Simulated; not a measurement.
# As4CaSr3Li4, a composed functional: a self-consistent calculation at fixed positions

Program: an electronic-structure code (development build), plane waves with its own PAW datasets. The cell is a crystal's, with a point defect. It was generated, and needn't be a real material.

## Input

Lengths are in Å, energies in eV and positions fractional. Keys for the starting density, mixing and convergence are left out.

```yaml
crystal:
  lattice:
    - [7.960102, -0.036759, 0.044041]
    - [-0.021711, 4.566213, 0.048883]
    - [0.046313, 0.087035, 8.008873]
  atoms:
    - { symbol: As, position: [0.276032, 0.258613, 0.408076] }
    - { symbol: As, position: [0.23017, 0.749845, 0.908821] }
    - { symbol: As, position: [0.7768, 0.243695, 0.10105] }
    - { symbol: As, position: [0.719501, 0.753089, 0.597091] }
    - { symbol: Ca, position: [0.009347, 0.258644, 0.706912] }
    - { symbol: Sr, position: [0.490368, 0.752588, 0.203711] }
    - { symbol: Sr, position: [0.506714, 0.266945, 0.791307] }
    - { symbol: Sr, position: [0.98889, 0.737185, 0.292131] }
    - { symbol: Li, position: [0.153488, 0.237301, 0.078323] }
    - { symbol: Li, position: [0.342493, 0.753416, 0.572843] }
    - { symbol: Li, position: [0.648668, 0.250493, 0.422171] }
    - { symbol: Li, position: [0.84247, 0.747988, 0.924411] }
kpoints:
  mp_grid: { grid: [3, 4, 3], shift: [0.5, 0.0, 0.5] }
magnetization:
  spin_polarized: false
scf:
  occupations: { method: methfessel_paxton, width: 0.209 }
  lower_state_search: "off"
hamiltonian:
  pseudopotentials: { kind: paw }
  xc:
    exchange: { pbe: { weight: 1.0, kappa: 0.496, mu: 0.2555 } }
    correlation: { pbe: { weight: 1.0, beta: 0.0481 } }
basis:
  ecutwfc: 420
```

## Result

- Free energy: -32822.2665 eV per cell, -2735.1889 eV per atom (its zero depends on the PAW datasets)
- Energy extrapolated to zero smearing: -32822.2665 eV per cell
- Valence electrons: 112
- k-points at the start of the run: 19
- Spin: not polarised

Electrons near each atom are the smooth valence density's integral over a sphere (radii in Å: As 1.40, Ca 1.40, Sr 1.40, Li 1.40). The spheres may overlap, only waves up to 11 Å⁻¹ are summed, and the values aren't ionic charges.

| Atom | Electrons |
|---|---|
| As 1 | 14.06 |
| As 2 | 14.04 |
| As 3 | 14.06 |
| As 4 | 14.04 |
| Ca 5 | 8.34 |
| Sr 6 | 8.04 |
| Sr 7 | 8.03 |
| Sr 8 | 8.03 |
| Li 9 | 2.66 |
| Li 10 | 2.68 |
| Li 11 | 2.67 |
| Li 12 | 2.65 |

Long-wave Fourier components of the smooth valence density, as its integral over the cell times exp(-iG·r), in electrons:

| h k l | d, Å | Re | Im |
|---|---|---|---|
| 0 0 1 | 8.007 | -0.14 | -0.16 |
| 1 0 0 | 7.959 | -0.70 | -0.28 |
| 1 0 1 | 5.678 | 4.30 | -0.49 |
| 1 0 -1 | 5.613 | 3.40 | 0.17 |
| 0 1 0 | 4.565 | -1.31 | -0.53 |
| 0 0 2 | 4.003 | 0.74 | -1.53 |
| 0 1 1 | 4.003 | -5.78 | 0.57 |
| 2 0 0 | 3.980 | -23.4 | 0.52 |
| 1 -1 0 | 3.977 | -0.01 | 2.63 |
| 1 1 0 | 3.944 | -0.21 | -0.46 |
| 0 1 -1 | 3.929 | 7.63 | 1.51 |
| 1 0 2 | 3.593 | 34.3 | -2.57 |
| 1 -1 -1 | 3.580 | -30.1 | -1.75 |
| 2 0 1 | 3.580 | 6.80 | 2.13 |

This state isn't known to be the ground state.
